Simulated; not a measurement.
# BO4GeLi, a composed functional: a self-consistent calculation at fixed positions

Program: an electronic-structure code (development build), plane waves with its own PAW datasets. The cell matches entry 4001743 of the Crystallography Open Database, at 1.014 times its volume per atom.

## Input

Lengths are in Å, energies in eV and positions fractional. Keys for the starting density, mixing and convergence are left out.

```yaml
crystal:
  lattice:
    - [0.0, 4.522806, 0.0]
    - [4.522806, 0.0, 0.0]
    - [2.261403, 2.261403, -3.466754]
  atoms:
    - { symbol: B, position: [0.75, 0.25, 0.5] }
    - { symbol: O, position: [0.4177, 0.3012, 0.7358] }
    - { symbol: O, position: [0.6988, 0.1535, 0.2642] }
    - { symbol: O, position: [0.8465, 0.963, 0.7358] }
    - { symbol: O, position: [0.037, 0.5823, 0.2642] }
    - { symbol: Ge, position: [0.0, 0.0, 0.0] }
    - { symbol: Li, position: [0.5, 0.5, 0.0] }
kpoints:
  mp_grid: { grid: [5, 5, 5], shift: [0.0, 0.0, 0.0] }
magnetization:
  spin_polarized: false
scf:
  occupations: { method: fermi_dirac }
  lower_state_search: "off"
hamiltonian:
  pseudopotentials: { kind: paw }
  xc: { exchange: b88, correlation: none }
basis:
  ecutwfc: 420
```

## Result

- Free energy: -6865.9023 eV per cell, -980.8432 eV per atom (its zero depends on the PAW datasets)
- Energy extrapolated to zero smearing: -6865.9023 eV per cell
- Valence electrons: 44
- k-points at the start of the run: 21
- Spin: not polarised

Electrons near each atom are the smooth valence density's integral over a sphere (radii in Å: B 1.15, O 0.95, Ge 1.40, Li 1.40). The spheres may overlap, only waves up to 11 Å⁻¹ are summed, and the values aren't ionic charges.

| Atom | Electrons |
|---|---|
| B 1 | 4.95 |
| O 2 | 5.90 |
| O 3 | 5.90 |
| O 4 | 5.90 |
| O 5 | 5.90 |
| Ge 6 | 14.89 |
| Li 7 | 3.40 |

Long-wave Fourier components of the smooth valence density, as its integral over the cell times exp(-iG·r), in electrons:

| h k l | d, Å | Re | Im |
|---|---|---|---|
| 0 1 0 | 3.788 | 10.2 | -6.80 |
| 0 1 1 | 3.788 | 10.2 | 6.80 |
| 1 0 0 | 3.788 | 10.2 | 6.80 |
| 1 0 1 | 3.788 | 10.2 | -6.80 |
| 0 0 1 | 3.467 | 9.03 | 0.00 |
| 1 1 1 | 3.198 | 8.37 | 0.00 |
| 1 -1 0 | 3.198 | 8.37 | 0.00 |
| 1 1 0 | 2.351 | 10.7 | 12.7 |
| 1 1 2 | 2.351 | 10.7 | -12.7 |
| 1 -1 1 | 2.351 | 10.7 | 12.7 |
| 1 -1 -1 | 2.351 | 10.7 | -12.7 |
| 0 2 1 | 2.261 | 0.10 | 0.00 |
| 2 0 1 | 2.261 | 0.10 | 0.00 |
| 0 1 2 | 2.058 | 4.60 | 2.32 |

This state isn't known to be the ground state.
